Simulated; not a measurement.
# PrNi2Si2, PBE +U: a self-consistent calculation at fixed positions

Program: an electronic-structure code (development build), plane waves with its own PAW datasets. The cell is strained, with displaced atoms. It was generated, and needn't be a real material.

## Input

Lengths are in Å, energies in eV and positions fractional. Keys for the starting density, mixing and convergence are left out.

```yaml
crystal:
  lattice:
    - [-0.041269, 4.122722, -0.027071]
    - [3.99636, -0.041269, 0.043169]
    - [1.926192, 2.07293, -4.820714]
  atoms:
    - { symbol: Pr, position: [0.002905, 0.018261, 0.979019], spin: 2.0 }
    - { symbol: Ni, position: [0.781746, 0.273832, 0.439504], spin: 2.0 }
    - { symbol: Ni, position: [0.218328, 0.728026, 0.541851], spin: 2.0 }
    - { symbol: Si, position: [0.457805, 0.354841, 0.229209] }
    - { symbol: Si, position: [0.649098, 0.637634, 0.784344] }
kpoints:
  mp_grid: { grid: [5, 5, 4], shift: [0.5, 0.5, 0.5] }
magnetization:
  spin_polarized: true
scf:
  occupations: { method: fermi_dirac, width: 0.0833 }
hamiltonian:
  pseudopotentials: { kind: paw }
  xc: pbe
  hubbard:
    projectors: all-electron-ortho-atomic
    sites:
      - { species: Ni, l: d, u: 1.9, j: 0.75 }
      - { species: Pr, l: f, u: 7.27, j: 0.86 }
basis:
  ecutwfc: 420
```

## Result

- Free energy: -19886.4394 eV per cell, -3977.2879 eV per atom (its zero depends on the PAW datasets)
- Energy extrapolated to zero smearing: -19886.4074 eV per cell
- Valence electrons: 57
- k-points at the start of the run: 50
- Spin: collinear
- Total spin moment of the cell: about 2.0 μB

Electrons near each atom are the smooth valence density's integral over a sphere (radii in Å: Pr 1.40, Ni 1.38, Si 1.40). The spheres may overlap, only waves up to 11 Å⁻¹ are summed, and the values aren't ionic charges. The spin moments are the program's own, from other spheres that don't overlap.

| Atom | Electrons | Spin moment, μB |
|---|---|---|
| Pr 1 | 10.50 | 1.95 |
| Ni 2 | 17.85 | -0.01 |
| Ni 3 | 17.80 | -0.01 |
| Si 4 | 4.01 | 0.00 |
| Si 5 | 3.83 | -0.01 |

Long-wave Fourier components of the smooth valence density, as its integral over the cell times exp(-iG·r), in electrons:

| h k l | d, Å | Re | Im |
|---|---|---|---|
| 0 0 1 | 4.828 | -20.5 | -0.62 |
| 1 0 1 | 3.809 | 8.70 | 2.05 |
| 1 0 0 | 3.773 | 10.5 | 0.90 |
| 0 1 0 | 3.720 | 0.67 | -0.86 |
| 0 1 1 | 3.664 | -1.17 | -0.10 |
| 1 -1 0 | 2.898 | -19.8 | -0.40 |
| 1 1 1 | 2.840 | -19.7 | -2.13 |
| 1 0 2 | 2.553 | -6.02 | -0.54 |
| 0 1 -1 | 2.533 | 16.0 | -1.70 |
| 1 0 -1 | 2.521 | -7.88 | -0.07 |
| 1 -1 1 | 2.512 | 27.7 | 2.56 |
| 0 1 2 | 2.481 | 16.0 | 1.89 |
| 1 -1 -1 | 2.458 | 27.0 | -1.46 |
| 1 1 0 | 2.455 | 27.0 | -0.65 |

This state isn't known to be the ground state. An open f shell has many self-consistent states, and a run often ends in a higher one.
